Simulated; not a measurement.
# Rh4Sr2Sn4, PBE: a self-consistent calculation at fixed positions

Program: an electronic-structure code (development build), plane waves with its own PAW datasets. The cell is a known structure type with other elements put in, at an estimated volume. It was generated, and needn't be a real material.

## Input

Lengths are in Å, energies in eV and positions fractional. Keys for the starting density, mixing and convergence are left out.

```yaml
crystal:
  lattice:
    - [0.0, 5.429985, 3.459962]
    - [0.0, -5.429985, 3.459962]
    - [6.165422, 0.0, -3.459962]
  atoms:
    - { symbol: Rh, position: [0.3699, 0.3699, 0.7398] }
    - { symbol: Rh, position: [0.6301, 0.6301, 0.2602] }
    - { symbol: Rh, position: [0.3801, 0.8801, 0.7602] }
    - { symbol: Rh, position: [0.1199, 0.6199, 0.2398] }
    - { symbol: Sr, position: [0.0, 0.0, 0.0] }
    - { symbol: Sr, position: [0.75, 0.25, 0.5] }
    - { symbol: Sn, position: [0.328, 0.672, 0.0] }
    - { symbol: Sn, position: [0.672, 0.328, 0.0] }
    - { symbol: Sn, position: [0.422, 0.578, 0.5] }
    - { symbol: Sn, position: [0.078, 0.922, 0.5] }
kpoints:
  mp_grid: { grid: [4, 4, 3], shift: [0.0, 0.0, 0.5] }
magnetization:
  spin_polarized: false
scf:
  occupations: { method: fermi_dirac, width: 0.0861 }
  lower_state_search: "off"
hamiltonian:
  pseudopotentials: { kind: paw }
  xc: pbe
basis:
  ecutwfc: 420
```

## Result

- Free energy: -56799.9582 eV per cell, -5679.9958 eV per atom (its zero depends on the PAW datasets)
- Energy extrapolated to zero smearing: -56799.8917 eV per cell
- Valence electrons: 144
- k-points at the start of the run: 17
- Spin: not polarised

Electrons near each atom are the smooth valence density's integral over a sphere (radii in Å: Rh 1.40, Sr 1.40, Sn 1.40). The spheres may overlap, only waves up to 11 Å⁻¹ are summed, and the values aren't ionic charges.

| Atom | Electrons |
|---|---|
| Rh 1 | 16.64 |
| Rh 2 | 16.64 |
| Rh 3 | 16.64 |
| Rh 4 | 16.64 |
| Sr 5 | 7.97 |
| Sr 6 | 7.97 |
| Sn 7 | 12.74 |
| Sn 8 | 12.74 |
| Sn 9 | 12.74 |
| Sn 10 | 12.74 |

Long-wave Fourier components of the smooth valence density, as its integral over the cell times exp(-iG·r), in electrons:

| h k l | d, Å | Re | Im |
|---|---|---|---|
| 0 1 0 | 5.275 | -23.4 | 23.4 |
| 0 1 -1 | 5.275 | -23.4 | -23.4 |
| 1 0 0 | 5.275 | -23.4 | -23.4 |
| 1 0 -1 | 5.275 | -23.4 | 23.4 |
| 1 -1 1 | 4.075 | -13.7 | 0.00 |
| 1 -1 -1 | 4.075 | -13.7 | 0.00 |
| 0 1 1 | 3.361 | 15.0 | 15.0 |
| 0 1 -2 | 3.361 | 15.0 | -15.0 |
| 1 0 1 | 3.361 | 15.0 | -15.0 |
| 1 0 -2 | 3.361 | 15.0 | 15.0 |
| 1 -2 0 | 3.104 | 6.27 | -6.27 |
| 1 -2 1 | 3.104 | 6.27 | 6.27 |
| 2 -1 0 | 3.104 | 6.27 | -6.27 |
| 2 -1 -1 | 3.104 | 6.27 | 6.27 |

This state isn't known to be the ground state.
